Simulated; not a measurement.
# Al2W2S8, r2SCAN: a self-consistent calculation at fixed positions

Program: an electronic-structure code (development build), plane waves with its own PAW datasets. The cell is a known structure type with other elements put in, at an estimated volume. It was generated, and needn't be a real material.

## Input

Lengths are in Å, energies in eV and positions fractional. Keys for the starting density, mixing and convergence are left out.

```yaml
crystal:
  lattice:
    - [5.496183, 3.457462, 0.0]
    - [5.496183, -3.457462, 0.0]
    - [0.219932, 0.0, -5.499661]
  atoms:
    - { symbol: Al, position: [0.259, 0.259, 0.5142] }
    - { symbol: Al, position: [0.741, 0.741, 0.4858] }
    - { symbol: W, position: [0.7716, 0.2284, 0.0] }
    - { symbol: W, position: [0.2284, 0.7716, 0.0] }
    - { symbol: S, position: [0.3953, 0.9055, 0.6988] }
    - { symbol: S, position: [0.0945, 0.6047, 0.3012] }
    - { symbol: S, position: [0.6047, 0.0945, 0.3012] }
    - { symbol: S, position: [0.9055, 0.3953, 0.6988] }
    - { symbol: S, position: [0.1141, 0.1141, 0.2209] }
    - { symbol: S, position: [0.8859, 0.8859, 0.7791] }
    - { symbol: S, position: [0.4023, 0.4023, 0.8025] }
    - { symbol: S, position: [0.5977, 0.5977, 0.1975] }
kpoints:
  mp_grid: { grid: [3, 3, 4], shift: [0.5, 0.5, 0.5] }
magnetization:
  spin_polarized: false
scf:
  occupations: { method: fermi_dirac }
  lower_state_search: "off"
hamiltonian:
  pseudopotentials: { kind: paw }
  xc: r2scan
basis:
  ecutwfc: 500
```

## Result

- Free energy: -29129.8730 eV per cell, -2427.4894 eV per atom (its zero depends on the PAW datasets)
- Energy extrapolated to zero smearing: -29129.8355 eV per cell
- Valence electrons: 82
- k-points at the start of the run: 12
- Spin: not polarised

Electrons near each atom are the smooth valence density's integral over a sphere (radii in Å: Al 1.40, W 1.40, S 1.32). The spheres may overlap, only waves up to 11 Å⁻¹ are summed, and the values aren't ionic charges.

| Atom | Electrons |
|---|---|
| Al 1 | 2.76 |
| Al 2 | 2.76 |
| W 3 | 12.62 |
| W 4 | 12.62 |
| S 5 | 5.62 |
| S 6 | 5.62 |
| S 7 | 5.62 |
| S 8 | 5.62 |
| S 9 | 5.55 |
| S 10 | 5.55 |
| S 11 | 5.53 |
| S 12 | 5.53 |

Long-wave Fourier components of the smooth valence density, as its integral over the cell times exp(-iG·r), in electrons:

| h k l | d, Å | Re | Im |
|---|---|---|---|
| 0 1 0 | 5.852 | 2.62 | 0.00 |
| 1 0 0 | 5.852 | 2.62 | 0.00 |
| 0 0 1 | 5.500 | 17.7 | 0.00 |
| 1 1 0 | 5.492 | 17.4 | 0.00 |
| 0 1 1 | 4.051 | 1.48 | 0.00 |
| 1 0 1 | 4.051 | 1.48 | 0.00 |
| 1 1 1 | 3.966 | 22.6 | 0.00 |
| 0 1 -1 | 3.966 | 1.77 | 0.00 |
| 1 0 -1 | 3.966 | 1.77 | 0.00 |
| 1 1 -1 | 3.811 | 22.7 | 0.00 |
| 1 -1 0 | 3.458 | -14.7 | 0.00 |
| 1 2 0 | 3.236 | 0.35 | 0.00 |
| 2 1 0 | 3.236 | 0.35 | 0.00 |
| 1 -1 1 | 2.927 | -8.65 | 0.00 |

This state isn't known to be the ground state.
